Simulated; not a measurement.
# Pb2Hg3Cl8Se2, PBEsol: a self-consistent calculation at fixed positions

Program: an electronic-structure code (development build), plane waves with its own PAW datasets. The cell is a slab in vacuum. It was generated, and needn't be a real material.

## Input

Lengths are in Å, energies in eV and positions fractional. Keys for the starting density, mixing and convergence are left out.

```yaml
crystal:
  lattice:
    - [9.333799, 0.0, 0.0]
    - [3.035777, -7.131939, 0.0]
    - [0.0, 0.0, 22.6267095]
  atoms:
    - { symbol: Pb, position: [0.640871, 0.220408, 0.43848339] }
    - { symbol: Pb, position: [0.416014, 0.88818, 0.37566222] }
    - { symbol: Hg, position: [0.1544, 0.260394, 0.54247484] }
    - { symbol: Hg, position: [0.00048, 0.573038, 0.42213493] }
    - { symbol: Hg, position: [0.136019, 0.797812, 0.53408806] }
    - { symbol: Cl, position: [0.684622, 0.595026, 0.62433778] }
    - { symbol: Cl, position: [0.59122, 0.901649, 0.47091045] }
    - { symbol: Cl, position: [0.83168, 0.179568, 0.51986152] }
    - { symbol: Cl, position: [0.349614, 0.594675, 0.4156802] }
    - { symbol: Cl, position: [0.468773, 0.359817, 0.55593358] }
    - { symbol: Cl, position: [0.701966, 0.486912, 0.38378869] }
    - { symbol: Cl, position: [0.86736, 0.017402, 0.38981832] }
    - { symbol: Cl, position: [0.215091, 0.069982, 0.42491122] }
    - { symbol: Se, position: [0.304692, 0.94069, 0.58007954] }
    - { symbol: Se, position: [0.998941, 0.59545, 0.51550244] }
kpoints:
  mp_grid: { grid: [2, 3, 1], shift: [0.0, 0.0, 0.0] }
magnetization:
  spin_polarized: false
scf:
  occupations: { method: fermi_dirac }
  lower_state_search: "off"
hamiltonian:
  pseudopotentials: { kind: paw }
  xc: pbesol
efield:
  axis: 3
  dipole_correction: true
basis:
  ecutwfc: 420
```

## Result

- Free energy: -83850.3684 eV per cell, -5590.0246 eV per atom (its zero depends on the PAW datasets)
- Energy extrapolated to zero smearing: -83850.1438 eV per cell
- Valence electrons: 176
- k-points at the start of the run: 4
- Spin: not polarised

Electrons near each atom are the smooth valence density's integral over a sphere (radii in Å: Pb 1.40, Hg 1.40, Cl 1.28, Se 1.40). The spheres may overlap, only waves up to 11 Å⁻¹ are summed, and the values aren't ionic charges.

| Atom | Electrons |
|---|---|
| Pb 1 | 12.00 |
| Pb 2 | 12.13 |
| Hg 3 | 18.57 |
| Hg 4 | 18.68 |
| Hg 5 | 18.59 |
| Cl 6 | 5.92 |
| Cl 7 | 6.13 |
| Cl 8 | 6.16 |
| Cl 9 | 6.13 |
| Cl 10 | 6.01 |
| Cl 11 | 6.13 |
| Cl 12 | 6.23 |
| Cl 13 | 6.40 |
| Se 14 | 14.87 |
| Se 15 | 15.52 |

Long-wave Fourier components of the smooth valence density, as its integral over the cell times exp(-iG·r), in electrons:

| h k l | d, Å | Re | Im |
|---|---|---|---|
| 0 0 1 | 22.627 | -156 | -14.3 |
| 0 0 2 | 11.313 | 105 | 18.6 |
| 1 0 0 | 8.588 | 21.1 | -26.6 |
| 1 0 1 | 8.029 | -12.7 | 29.2 |
| 1 0 -1 | 8.029 | -34.4 | 22.5 |
| 0 0 3 | 7.542 | -44.9 | -9.27 |
| 0 1 0 | 7.132 | 0.04 | 13.1 |
| 1 1 0 | 6.996 | -9.60 | -9.52 |
| 1 0 2 | 6.840 | 7.35 | -28.4 |
| 1 0 -2 | 6.840 | 49.8 | -17.5 |
| 0 1 1 | 6.802 | 3.55 | -8.45 |
| 0 1 -1 | 6.802 | -2.09 | -10.9 |
| 1 1 1 | 6.684 | 15.0 | 4.55 |
| 1 1 -1 | 6.684 | 3.23 | 2.45 |

This state isn't known to be the ground state.
